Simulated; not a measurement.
# AsCd, r2SCAN: a self-consistent calculation at fixed positions

Program: an electronic-structure code (development build), plane waves with its own PAW datasets. The cell is a known structure type with other elements put in, at an estimated volume, with no exact symmetry. It was generated, and needn't be a real material.

## Input

Lengths are in Å, energies in eV and positions fractional. Keys for the starting density, mixing and convergence are left out.

```yaml
crystal:
  lattice:
    - [-0.05312996, 2.62587186, 2.82594715]
    - [2.68977695, -0.02399424, 2.79681143]
    - [2.71103689, 2.61799508, -0.04525318]
  atoms:
    - { symbol: As, position: [0.564065, 0.457476, 0.471924] }
    - { symbol: Cd, position: [0.047414, 0.976812, 0.992805] }
kpoints:
  mp_grid: { grid: [6, 6, 6], shift: [0.0, 0.5, 0.5] }
magnetization:
  spin_polarized: false
scf:
  occupations: { method: cold, width: 0.0976 }
  lower_state_search: "off"
hamiltonian:
  pseudopotentials: { kind: paw }
  xc: r2scan
basis:
  ecutwfc: 500
```

## Result

- Free energy: -13132.4698 eV per cell, -6566.2349 eV per atom (its zero depends on the PAW datasets)
- Energy extrapolated to zero smearing: -13132.4696 eV per cell
- Valence electrons: 35
- k-points at the start of the run: 108
- Spin: not polarised

Electrons near each atom are the smooth valence density's integral over a sphere (radii in Å: As 1.40, Cd 1.40). The spheres may overlap, only waves up to 11 Å⁻¹ are summed, and the values aren't ionic charges.

| Atom | Electrons |
|---|---|
| As 1 | 14.11 |
| Cd 2 | 18.84 |

Long-wave Fourier components of the smooth valence density, as its integral over the cell times exp(-iG·r), in electrons:

| h k l | d, Å | Re | Im |
|---|---|---|---|
| 1 0 0 | 3.184 | 3.73 | 0.00 |
| 0 0 1 | 3.170 | 3.64 | -1.21 |
| 0 1 0 | 3.142 | 3.70 | -0.73 |
| 1 1 1 | 3.104 | 3.38 | -1.90 |
| 1 1 0 | 2.833 | 22.3 | -3.26 |
| 0 1 1 | 2.726 | 20.8 | 6.40 |
| 1 0 1 | 2.634 | 20.7 | -5.10 |
| 1 0 -1 | 1.991 | 14.6 | -6.97 |
| 1 2 1 | 1.939 | 15.5 | 2.43 |
| 0 1 -1 | 1.935 | 15.7 | 1.51 |
| 2 1 1 | 1.923 | 14.5 | -5.89 |
| 1 -1 0 | 1.906 | 13.1 | -7.92 |
| 1 1 2 | 1.883 | 15.0 | 0.91 |
| 1 1 -1 | 1.704 | 1.57 | 0.39 |

This state isn't known to be the ground state.
